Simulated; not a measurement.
# ZnP2K4, a composed functional: a self-consistent calculation at fixed positions

Program: an electronic-structure code (development build), plane waves with its own PAW datasets. The cell is strained, with displaced atoms. It was generated, and needn't be a real material.

## Input

Lengths are in Å, energies in eV and positions fractional. Keys for the starting density, mixing and convergence are left out.

```yaml
crystal:
  lattice:
    - [5.799323, 0.010938, 0.063698]
    - [-2.890189, 4.993437, -0.093088]
    - [0.09153, -3.441221, 8.849953]
  atoms:
    - { symbol: Zn, position: [0.996879, 0.986337, 0.003972] }
    - { symbol: P, position: [0.075703, 0.171867, 0.246377] }
    - { symbol: P, position: [0.944713, 0.839401, 0.761181] }
    - { symbol: K, position: [0.395563, 0.783307, 0.180711] }
    - { symbol: K, position: [0.62931, 0.222133, 0.825822] }
    - { symbol: K, position: [0.210847, 0.411164, 0.630836] }
    - { symbol: K, position: [0.788073, 0.559769, 0.387693] }
kpoints:
  mp_grid: { grid: [4, 4, 2], shift: [0.5, 0.5, 0.5] }
magnetization:
  spin_polarized: false
scf:
  occupations: { method: methfessel_paxton, width: 0.2019 }
  lower_state_search: "off"
hamiltonian:
  pseudopotentials: { kind: paw }
  xc: { exchange: { rpbe: 0.58, slater: 0.42 }, correlation: lyp }
basis:
  ecutwfc: 420
```

## Result

- Free energy: -10821.7807 eV per cell, -1545.9687 eV per atom (its zero depends on the PAW datasets)
- Energy extrapolated to zero smearing: -10821.7807 eV per cell
- Valence electrons: 58
- k-points at the start of the run: 16
- Spin: not polarised

Electrons near each atom are the smooth valence density's integral over a sphere (radii in Å: Zn 1.40, P 1.39, K 1.40). The spheres may overlap, only waves up to 11 Å⁻¹ are summed, and the values aren't ionic charges.

| Atom | Electrons |
|---|---|
| Zn 1 | 11.61 |
| P 2 | 4.46 |
| P 3 | 4.46 |
| K 4 | 7.83 |
| K 5 | 7.82 |
| K 6 | 7.82 |
| K 7 | 7.82 |

Long-wave Fourier components of the smooth valence density, as its integral over the cell times exp(-iG·r), in electrons:

| h k l | d, Å | Re | Im |
|---|---|---|---|
| 0 0 1 | 8.806 | 7.27 | 0.23 |
| 1 0 0 | 4.942 | 10.3 | 0.58 |
| 0 1 -1 | 4.933 | 10.5 | 1.71 |
| 1 -1 0 | 4.891 | 8.35 | -0.46 |
| 1 -1 1 | 4.731 | 5.95 | 0.28 |
| 1 0 -1 | 4.686 | 5.57 | -0.59 |
| 0 1 0 | 4.637 | 4.21 | -0.39 |
| 0 0 2 | 4.403 | -4.53 | 0.09 |
| 0 1 -2 | 4.033 | 0.79 | 2.04 |
| 1 0 1 | 4.012 | 2.08 | 0.93 |
| 1 -1 -1 | 3.930 | 1.54 | -0.12 |
| 1 -1 2 | 3.692 | 28.0 | -4.29 |
| 1 0 -2 | 3.629 | 27.5 | 1.65 |
| 0 1 1 | 3.587 | 27.2 | 0.75 |

This state isn't known to be the ground state.
